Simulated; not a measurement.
# Tm2Pd4Si4, PBE: a self-consistent calculation at fixed positions

Program: an electronic-structure code (development build), plane waves with its own PAW datasets. The cell is strained, with displaced atoms. It was generated, and needn't be a real material.

## Input

Lengths are in Å, energies in eV and positions fractional. Keys for the starting density, mixing and convergence are left out.

```yaml
crystal:
  lattice:
    - [-2.053142, 2.05536, 5.022111]
    - [4.048243, 0.01637, -0.030858]
    - [2.085881, 6.124029, -4.991095]
  atoms:
    - { symbol: Tm, position: [0.008838, 0.995779, 0.992527] }
    - { symbol: Tm, position: [0.499794, 0.027456, 0.517683] }
    - { symbol: Pd, position: [0.122286, 0.239793, 0.620437] }
    - { symbol: Pd, position: [0.61544, 0.224168, 0.131521] }
    - { symbol: Pd, position: [0.403558, 0.7517, 0.877487] }
    - { symbol: Pd, position: [0.828921, 0.728627, 0.356464] }
    - { symbol: Si, position: [0.033242, 0.39023, 0.304846] }
    - { symbol: Si, position: [0.522651, 0.382969, 0.796454] }
    - { symbol: Si, position: [0.429584, 0.626039, 0.202862] }
    - { symbol: Si, position: [0.939743, 0.651992, 0.692504] }
kpoints:
  mp_grid: { grid: [4, 5, 3], shift: [0.5, 0.0, 0.5] }
magnetization:
  spin_polarized: false
scf:
  occupations: { method: fermi_dirac }
  lower_state_search: "off"
hamiltonian:
  pseudopotentials: { kind: paw }
  xc: pbe
basis:
  ecutwfc: 420
```

## Result

- Free energy: -56264.2042 eV per cell, -5626.4204 eV per atom (its zero depends on the PAW datasets)
- Energy extrapolated to zero smearing: -56263.7890 eV per cell
- Valence electrons: 134
- k-points at the start of the run: 30
- Spin: not polarised

Electrons near each atom are the smooth valence density's integral over a sphere (radii in Å: Tm 1.40, Pd 1.40, Si 1.40). The spheres may overlap, only waves up to 11 Å⁻¹ are summed, and the values aren't ionic charges.

| Atom | Electrons |
|---|---|
| Tm 1 | 20.86 |
| Tm 2 | 20.89 |
| Pd 3 | 17.81 |
| Pd 4 | 17.73 |
| Pd 5 | 17.75 |
| Pd 6 | 17.78 |
| Si 7 | 3.87 |
| Si 8 | 4.11 |
| Si 9 | 4.02 |
| Si 10 | 3.69 |

Long-wave Fourier components of the smooth valence density, as its integral over the cell times exp(-iG·r), in electrons:

| h k l | d, Å | Re | Im |
|---|---|---|---|
| 0 0 1 | 7.550 | 0.54 | 1.06 |
| 1 0 0 | 5.186 | -5.81 | 2.85 |
| 1 0 -1 | 4.998 | -21.7 | -1.32 |
| 1 0 1 | 3.795 | 33.1 | -1.28 |
| 0 0 2 | 3.775 | 26.0 | -2.63 |
| 1 -1 -1 | 3.772 | 29.3 | 1.63 |
| 0 1 0 | 3.732 | 31.4 | -2.08 |
| 1 0 -2 | 3.582 | 4.12 | -5.96 |
| 0 1 1 | 3.574 | 3.23 | 8.90 |
| 1 -1 0 | 3.569 | 2.96 | -0.89 |
| 1 -1 -2 | 3.208 | 2.33 | -9.02 |
| 0 1 -1 | 3.156 | 1.51 | 1.91 |
| 0 1 2 | 2.889 | -11.0 | -10.3 |
| 1 -1 1 | 2.865 | -9.96 | 2.10 |

This state isn't known to be the ground state.
